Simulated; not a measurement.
# EuF2, PBE +U with spin-orbit coupling: a self-consistent calculation at fixed positions

Program: an electronic-structure code (development build), plane waves with its own PAW datasets. The cell is a known structure type with other elements put in, at an estimated volume. It was generated, and needn't be a real material.

## Input

Lengths are in Å, energies in eV and positions fractional. Keys for the starting density, mixing and convergence are left out.

```yaml
crystal:
  lattice:
    - [0.0, 2.96998349, 2.96998349]
    - [2.96998349, 0.0, 2.96998349]
    - [2.96998349, 2.96998349, 0.0]
  atoms:
    - { symbol: Eu, position: [0.0, 0.0, 0.0] }
    - { symbol: F, position: [0.25, 0.25, 0.25] }
    - { symbol: F, position: [0.75, 0.75, 0.75] }
kpoints:
  mp_grid: { grid: [5, 5, 5], shift: [0.0, 0.0, 0.0] }
magnetization:
  noncollinear: true
  spin_orbit: true
scf:
  occupations: { method: fermi_dirac }
hamiltonian:
  pseudopotentials: { kind: paw_fr }
  xc: pbe
  hubbard:
    projectors: all-electron-ortho-atomic
    sites: [{ species: Eu, l: f, u_eff: 3.91 }]
basis:
  ecutwfc: 420
```

## Result

- Free energy: -10390.9482 eV per cell, -3463.6494 eV per atom (its zero depends on the PAW datasets)
- Energy extrapolated to zero smearing: -10390.8713 eV per cell
- Valence electrons: 31
- k-points at the start of the run: 63 (the crystal's symmetry wasn't imposed)
- Spin: spinor wavefunctions, with every site's spin moment under 0.01 μB

Electrons near each atom are the smooth valence density's integral over a sphere (radii in Å: Eu 1.40, F 0.96). The spheres may overlap, only waves up to 11 Å⁻¹ are summed, and the values aren't ionic charges.

| Atom | Electrons |
|---|---|
| Eu 1 | 14.67 |
| F 2 | 6.70 |
| F 3 | 6.70 |

Eigenvalues of the Hubbard occupation matrices (spin and orbital together):

- Eu 1 4f: 0.00 0.00 0.00 0.00 0.01 0.01 0.36 0.36 1.00 1.00 1.00 1.00 1.00 1.00

Long-wave Fourier components of the smooth valence density, as its integral over the cell times exp(-iG·r), in electrons:

| h k l | d, Å | Re | Im |
|---|---|---|---|
| 0 0 1 | 3.429 | 10.8 | 0.00 |
| 0 1 0 | 3.429 | 10.8 | 0.00 |
| 1 0 0 | 3.429 | 10.8 | 0.00 |
| 1 1 1 | 3.429 | 10.8 | 0.00 |
| 0 1 1 | 2.970 | -1.33 | 0.00 |
| 1 0 1 | 2.970 | -1.33 | 0.00 |
| 1 1 0 | 2.970 | -1.33 | 0.00 |
| 0 1 -1 | 2.100 | 14.9 | 0.00 |
| 1 0 -1 | 2.100 | 14.9 | 0.00 |
| 1 1 2 | 2.100 | 14.9 | 0.00 |
| 1 2 1 | 2.100 | 14.9 | 0.00 |
| 1 -1 0 | 2.100 | 14.9 | 0.00 |
| 2 1 1 | 2.100 | 14.9 | 0.00 |
| 0 1 2 | 1.791 | 4.95 | 0.00 |

A later search on this cell and these settings reached a state 2382 meV per atom lower, so the state above isn't the ground state.
